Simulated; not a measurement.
# SF2, a composed functional: a self-consistent calculation at fixed positions

Program: an electronic-structure code (development build), plane waves with its own PAW datasets. The system is an isolated atom, molecule or cluster in a periodic box.

## Input

Lengths are in Å, energies in eV and positions fractional. Keys for the starting density, mixing and convergence are left out.

```yaml
crystal:
  lattice:
    - [8.29679, 0.0, 0.0]
    - [0.0, 10.180182, 0.0]
    - [0.0, 0.0, 9.395105]
  atoms:
    - { symbol: S, position: [0.521054406, 0.523553767, 0.42295545] }
    - { symbol: F, position: [0.478945594, 0.3903379, 0.497366727] }
    - { symbol: F, position: [0.489832635, 0.6096621, 0.57704455] }
kpoints:
  mp_grid: { grid: [1, 1, 1], shift: [0.0, 0.0, 0.0] }
magnetization:
  spin_polarized: false
scf:
  occupations: { method: fixed }
  lower_state_search: "off"
hamiltonian:
  pseudopotentials: { kind: paw }
  xc:
    exchange: { pbe: { weight: 1.0, kappa: 1.227, mu: 0.1061 } }
    correlation: lda
basis:
  ecutwfc: 420
```

## Result

- Free energy: -2506.9558 eV per cell, -835.6519 eV per atom (its zero depends on the PAW datasets)
- Valence electrons: 20
- k-points at the start of the run: 1
- Spin: not polarised

Electrons near each atom are the smooth valence density's integral over a sphere (radii in Å: S 1.32, F 0.96). The spheres may overlap, only waves up to 11 Å⁻¹ are summed, and the values aren't ionic charges.

| Atom | Electrons |
|---|---|
| S 1 | 6.22 |
| F 2 | 6.79 |
| F 3 | 6.67 |

Long-wave Fourier components of the smooth valence density, as its integral over the cell times exp(-iG·r), in electrons:

| h k l | d, Å | Re | Im |
|---|---|---|---|
| 0 1 0 | 10.180 | -16.0 | 0.85 |
| 0 0 1 | 9.395 | -17.7 | 0.66 |
| 1 0 0 | 8.297 | -18.6 | -0.68 |
| 0 1 1 | 6.904 | 12.3 | -0.25 |
| 0 1 -1 | 6.904 | 15.8 | -0.12 |
| 1 1 0 | 6.431 | 14.5 | -0.38 |
| 1 -1 0 | 6.431 | 15.2 | 1.15 |
| 1 0 1 | 6.219 | 16.9 | -0.17 |
| 1 0 -1 | 6.219 | 16.1 | 1.54 |
| 1 1 1 | 5.307 | -11.4 | 0.16 |
| 1 1 -1 | 5.307 | -14.0 | -0.70 |
| 1 -1 1 | 5.307 | -15.5 | -0.43 |
| 1 -1 -1 | 5.307 | -11.4 | -0.67 |
| 0 2 0 | 5.090 | 6.57 | -1.35 |

This state isn't known to be the ground state.
